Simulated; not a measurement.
# Au6Si6Ce3, PBE: a self-consistent calculation at fixed positions

Program: an electronic-structure code (development build), plane waves with its own PAW datasets. The cell is a slab in vacuum. It was generated, and needn't be a real material.

## Input

Lengths are in Å, energies in eV and positions fractional. Keys for the starting density, mixing and convergence are left out.

```yaml
crystal:
  lattice:
    - [5.933193, 0.0, 0.0]
    - [1.581449, 3.818934, 0.0]
    - [0.0, 0.0, 21.458918]
  atoms:
    - { symbol: Au, position: [0.624387, 0.746011, 0.070369] }
    - { symbol: Au, position: [0.958848, 0.53823, 0.252025] }
    - { symbol: Au, position: [0.224849, 0.361191, 0.444186] }
    - { symbol: Au, position: [0.805052, 0.144917, 0.147937] }
    - { symbol: Au, position: [0.08695, 0.936109, 0.342182] }
    - { symbol: Au, position: [0.387591, 0.696353, 0.533762] }
    - { symbol: Si, position: [0.361476, 0.285912, 0.109639] }
    - { symbol: Si, position: [0.66639, 0.114148, 0.300798] }
    - { symbol: Si, position: [0.957917, 0.983244, 0.458396] }
    - { symbol: Si, position: [0.002119, 0.417977, 0.135198] }
    - { symbol: Si, position: [0.297292, 0.394222, 0.33101] }
    - { symbol: Si, position: [0.678393, 0.15772, 0.521133] }
    - { symbol: Ce, position: [0.039513, 0.982083, 0.021878] }
    - { symbol: Ce, position: [0.315522, 0.803319, 0.225278] }
    - { symbol: Ce, position: [0.674113, 0.587864, 0.384186] }
kpoints:
  mp_grid: { grid: [4, 5, 1], shift: [0.5, 0.0, 0.0] }
magnetization:
  spin_polarized: false
scf:
  occupations: { method: fermi_dirac }
  lower_state_search: "off"
hamiltonian:
  pseudopotentials: { kind: paw }
  xc: pbe
basis:
  ecutwfc: 420
```

## Result

- Free energy: -102435.1135 eV per cell, -6829.0076 eV per atom (its zero depends on the PAW datasets)
- Energy extrapolated to zero smearing: -102434.7517 eV per cell
- Valence electrons: 174
- k-points at the start of the run: 10
- Spin: not polarised

Electrons near each atom are the smooth valence density's integral over a sphere (radii in Å: Au 1.40, Si 1.40, Ce 1.40). The spheres may overlap, only waves up to 11 Å⁻¹ are summed, and the values aren't ionic charges.

| Atom | Electrons |
|---|---|
| Au 1 | 18.01 |
| Au 2 | 18.11 |
| Au 3 | 17.99 |
| Au 4 | 18.35 |
| Au 5 | 18.40 |
| Au 6 | 17.86 |
| Si 7 | 3.76 |
| Si 8 | 3.81 |
| Si 9 | 3.77 |
| Si 10 | 5.02 |
| Si 11 | 4.39 |
| Si 12 | 3.57 |
| Ce 13 | 9.31 |
| Ce 14 | 9.45 |
| Ce 15 | 9.50 |

Long-wave Fourier components of the smooth valence density, as the integral over the cell of the density times exp(-iG·r), in electrons:

| h k l | d, Å | Re | Im |
|---|---|---|---|
| 0 0 1 | 21.459 | -18.9 | -94.2 |
| 0 0 2 | 10.729 | 14.8 | -6.84 |
| 0 0 3 | 7.153 | -10.0 | -20.2 |
| 1 0 0 | 5.482 | 14.6 | -5.57 |
| 0 0 4 | 5.365 | 5.94 | -18.1 |
| 1 0 1 | 5.311 | 11.4 | 10.9 |
| 1 0 -1 | 5.311 | -1.14 | 60.7 |
| 1 0 2 | 4.882 | -1.37 | 5.81 |
| 1 0 -2 | 4.882 | -50.8 | -27.7 |
| 1 0 3 | 4.351 | 26.5 | 6.94 |
| 1 0 -3 | 4.351 | 5.35 | -6.23 |
| 0 0 5 | 4.292 | -10.6 | -2.14 |
| 1 1 0 | 3.913 | 13.9 | -13.4 |
| 1 1 1 | 3.850 | -9.90 | -6.27 |

This state isn't known to be the ground state. Spin polarisation was switched off, and a magnetic state may lie much lower.
